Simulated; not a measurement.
# Pt2F6Ag2, a composed functional: a self-consistent calculation at fixed positions

Program: an electronic-structure code (development build), plane waves with its own PAW datasets. The cell is a known structure type with other elements put in, then strained and with its atoms displaced. It was generated, and needn't be a real material.

## Input

Lengths are in Å, energies in eV and positions fractional. Keys for the starting density, mixing and convergence are left out.

```yaml
crystal:
  lattice:
    - [-2.708847, 2.623664, 3.554344]
    - [2.877951, -2.65572, 3.705333]
    - [2.784607, 2.73148, -3.578405]
  atoms:
    - { symbol: Pt, position: [0.480034, 0.980898, 0.474266] }
    - { symbol: Pt, position: [0.018434, 0.507664, 0.51129] }
    - { symbol: F, position: [0.735644, 0.238015, 0.484044] }
    - { symbol: F, position: [0.247, 0.743455, 0.489154] }
    - { symbol: Ag, position: [0.231481, 0.232033, 0.003125] }
    - { symbol: Ag, position: [0.757954, 0.752639, 0.014009] }
    - { symbol: F, position: [0.730055, 0.246067, 0.97383] }
    - { symbol: F, position: [0.218907, 0.284513, 0.493999] }
    - { symbol: F, position: [0.276447, 0.787607, 0.032089] }
    - { symbol: F, position: [0.746775, 0.722123, 0.492012] }
kpoints:
  mp_grid: { grid: [4, 4, 5], shift: [0.5, 0.0, 0.0] }
magnetization:
  spin_polarized: false
scf:
  occupations: { method: cold, width: 0.0996 }
  lower_state_search: "off"
hamiltonian:
  pseudopotentials: { kind: paw }
  xc: { exchange: rpbe, correlation: lyp }
basis:
  ecutwfc: 420
```

## Result

- Free energy: -45083.2275 eV per cell, -4508.3228 eV per atom (its zero depends on the PAW datasets)
- Energy extrapolated to zero smearing: -45083.2278 eV per cell
- Valence electrons: 116
- k-points at the start of the run: 40
- Spin: not polarised

Electrons near each atom are the smooth valence density's integral over a sphere (radii in Å: Pt 1.40, F 0.96, Ag 1.40). The spheres may overlap, only waves up to 11 Å⁻¹ are summed, and the values aren't ionic charges.

| Atom | Electrons |
|---|---|
| Pt 1 | 18.64 |
| Pt 2 | 19.08 |
| F 3 | 6.95 |
| F 4 | 7.12 |
| Ag 5 | 17.89 |
| Ag 6 | 17.89 |
| F 7 | 6.79 |
| F 8 | 7.12 |
| F 9 | 6.97 |
| F 10 | 6.90 |

Long-wave Fourier components of the smooth valence density, as its integral over the cell times exp(-iG·r), in electrons:

| h k l | d, Å | Re | Im |
|---|---|---|---|
| 0 1 0 | 4.563 | 1.35 | 2.32 |
| 1 0 -1 | 4.364 | 1.07 | 0.17 |
| 0 1 -1 | 4.328 | 2.59 | 0.87 |
| 1 0 0 | 4.287 | 1.40 | -3.02 |
| 0 0 1 | 3.943 | -8.67 | -4.52 |
| 1 -1 0 | 3.835 | -9.01 | 0.81 |
| 1 1 -1 | 3.627 | 8.67 | -4.99 |
| 1 -1 -1 | 2.828 | 34.7 | -3.39 |
| 1 1 0 | 2.703 | -32.6 | -3.65 |
| 0 2 -1 | 2.687 | -32.8 | -2.48 |
| 1 -1 1 | 2.677 | 32.7 | -2.84 |
| 1 1 -2 | 2.637 | -31.6 | -4.81 |
| 2 0 -1 | 2.586 | -31.1 | 0.11 |
| 0 1 1 | 2.416 | 6.70 | -3.82 |

This state isn't known to be the ground state.
